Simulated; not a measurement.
# Zr6In2, a composed functional: a self-consistent calculation at fixed positions

Program: an electronic-structure code (development build), plane waves with its own PAW datasets. The cell is strained, with displaced atoms. It was generated, and needn't be a real material.

## Input

Lengths are in Å, energies in eV and positions fractional. Keys for the starting density, mixing and convergence are left out.

```yaml
crystal:
  lattice:
    - [8.67727, -0.029931, -0.039548]
    - [-0.014966, 4.405181, 0.001643]
    - [-0.019774, 0.001643, 4.351707]
  atoms:
    - { symbol: Zr, position: [0.993187, 0.541992, 0.503683] }
    - { symbol: Zr, position: [0.4991, 0.494838, 0.503964] }
    - { symbol: Zr, position: [0.249932, 0.011713, 0.506585] }
    - { symbol: Zr, position: [0.750771, 0.999244, 0.517343] }
    - { symbol: Zr, position: [0.247526, 0.500547, 0.015249] }
    - { symbol: Zr, position: [0.748445, 0.49545, 0.988737] }
    - { symbol: In, position: [0.991634, 0.999159, 0.013965] }
    - { symbol: In, position: [0.508154, 0.99105, 0.983524] }
kpoints:
  mp_grid: { grid: [2, 4, 4], shift: [0.0, 0.0, 0.0] }
magnetization:
  spin_polarized: false
scf:
  occupations: { method: fermi_dirac, width: 0.0204 }
  lower_state_search: "off"
hamiltonian:
  pseudopotentials: { kind: paw }
  xc: { exchange: { rpw86: 0.18, slater: 0.82 }, correlation: vwn5 }
basis:
  ecutwfc: 420
```

## Result

- Free energy: -35678.0076 eV per cell, -4459.7509 eV per atom (its zero depends on the PAW datasets)
- Energy extrapolated to zero smearing: -35677.9952 eV per cell
- Valence electrons: 98
- k-points at the start of the run: 20
- Spin: not polarised

Electrons near each atom are the smooth valence density's integral over a sphere (radii in Å: Zr 1.40, In 1.40). The spheres may overlap, only waves up to 11 Å⁻¹ are summed, and the values aren't ionic charges.

| Atom | Electrons |
|---|---|
| Zr 1 | 10.22 |
| Zr 2 | 10.20 |
| Zr 3 | 10.17 |
| Zr 4 | 10.24 |
| Zr 5 | 10.17 |
| Zr 6 | 10.24 |
| In 7 | 11.82 |
| In 8 | 11.81 |

Long-wave Fourier components of the smooth valence density, as its integral over the cell times exp(-iG·r), in electrons:

| h k l | d, Å | Re | Im |
|---|---|---|---|
| 1 0 0 | 8.677 | 0.11 | 1.67 |
| 0 1 0 | 4.405 | 3.13 | 1.77 |
| 0 0 1 | 4.352 | 2.77 | 1.63 |
| 2 0 0 | 4.338 | 2.74 | 0.50 |
| 1 -1 0 | 3.939 | 0.77 | -1.12 |
| 1 1 0 | 3.917 | -0.20 | 2.53 |
| 1 0 -1 | 3.904 | 1.85 | 2.52 |
| 1 0 1 | 3.876 | -1.81 | -1.07 |
| 2 -1 0 | 3.102 | 3.67 | -2.65 |
| 0 1 1 | 3.097 | 3.18 | 0.23 |
| 0 1 -1 | 3.095 | 3.26 | -1.57 |
| 2 0 -1 | 3.086 | 3.18 | -0.57 |
| 2 1 0 | 3.080 | 3.48 | 2.25 |
| 2 0 1 | 3.058 | 3.43 | -1.29 |

This state isn't known to be the ground state.
